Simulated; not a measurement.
# H4PtPr2, PBE +U: a self-consistent calculation at fixed positions

Program: an electronic-structure code (development build), plane waves with its own PAW datasets. The cell is a known structure type with other elements put in, at an estimated volume. It was generated, and needn't be a real material.

## Input

Lengths are in Å, energies in eV and positions fractional. Keys for the starting density, mixing and convergence are left out.

```yaml
crystal:
  lattice:
    - [-2.84328449, 2.84328449, 3.66875331]
    - [2.84328449, -2.84328449, 3.66875331]
    - [2.84328449, 2.84328449, -3.66875331]
  atoms:
    - { symbol: H, position: [0.214, 0.214, 0.428] }
    - { symbol: H, position: [0.214, 0.786, 0.0] }
    - { symbol: H, position: [0.786, 0.786, 0.572] }
    - { symbol: H, position: [0.786, 0.214, 0.0] }
    - { symbol: Pt, position: [0.0, 0.0, 0.0] }
    - { symbol: Pr, position: [0.75, 0.25, 0.5], spin: 3.75 }
    - { symbol: Pr, position: [0.25, 0.75, 0.5], spin: 3.75 }
kpoints:
  mp_grid: { grid: [4, 4, 5], shift: [0.5, 0.5, 0.0] }
magnetization:
  spin_polarized: true
scf:
  occupations: { method: fermi_dirac }
  lower_state_search: "off"
hamiltonian:
  pseudopotentials: { kind: paw }
  xc: pbe
  hubbard:
    projectors: all-electron-ortho-atomic
    sites: [{ species: Pr, l: f, u_eff: 2.71 }]
basis:
  ecutwfc: 420
```

## Result

- Free energy: -26457.5996 eV per cell, -3779.6571 eV per atom (its zero depends on the PAW datasets)
- Valence electrons: 48
- Spin: collinear
- Total spin moment of the cell: about 6.0 μB

Electrons near each atom are the smooth valence density's integral over a sphere (radii in Å: H 0.66, Pt 1.40, Pr 1.40). The spheres may overlap, only waves up to 11 Å⁻¹ are summed, and the values aren't ionic charges. The spin moments are the program's own, from other spheres that don't overlap.

| Atom | Electrons | Spin moment, μB |
|---|---|---|
| H 1 | 0.67 | 0.00 |
| H 2 | 0.67 | 0.00 |
| H 3 | 0.67 | 0.00 |
| H 4 | 0.67 | 0.00 |
| Pt 5 | 17.24 | 0.07 |
| Pr 6 | 10.38 | 2.37 |
| Pr 7 | 10.38 | 2.37 |

Long-wave Fourier components of the smooth valence density, as its integral over the cell times exp(-iG·r), in electrons:

| h k l | d, Å | Re | Im |
|---|---|---|---|
| 0 1 0 | 4.495 | 14.9 | 0.00 |
| 0 1 -1 | 4.495 | 14.9 | 0.00 |
| 1 0 0 | 4.495 | 14.9 | 0.00 |
| 1 0 -1 | 4.495 | 14.9 | 0.00 |
| 1 -1 0 | 4.021 | -1.83 | 0.00 |
| 0 0 1 | 4.021 | -1.83 | 0.00 |
| 1 1 -1 | 3.669 | 1.42 | 0.00 |
| 1 -1 -1 | 2.843 | 18.5 | 0.00 |
| 1 -1 1 | 2.843 | 18.5 | 0.00 |
| 0 2 -1 | 2.710 | 19.5 | 0.00 |
| 1 1 0 | 2.710 | 19.5 | 0.00 |
| 1 1 -2 | 2.710 | 19.5 | 0.00 |
| 2 0 -1 | 2.710 | 19.5 | 0.00 |
| 0 1 1 | 2.403 | 7.86 | 0.00 |

This state isn't known to be the ground state. An open f shell has many self-consistent states, and a run often ends in a higher one.
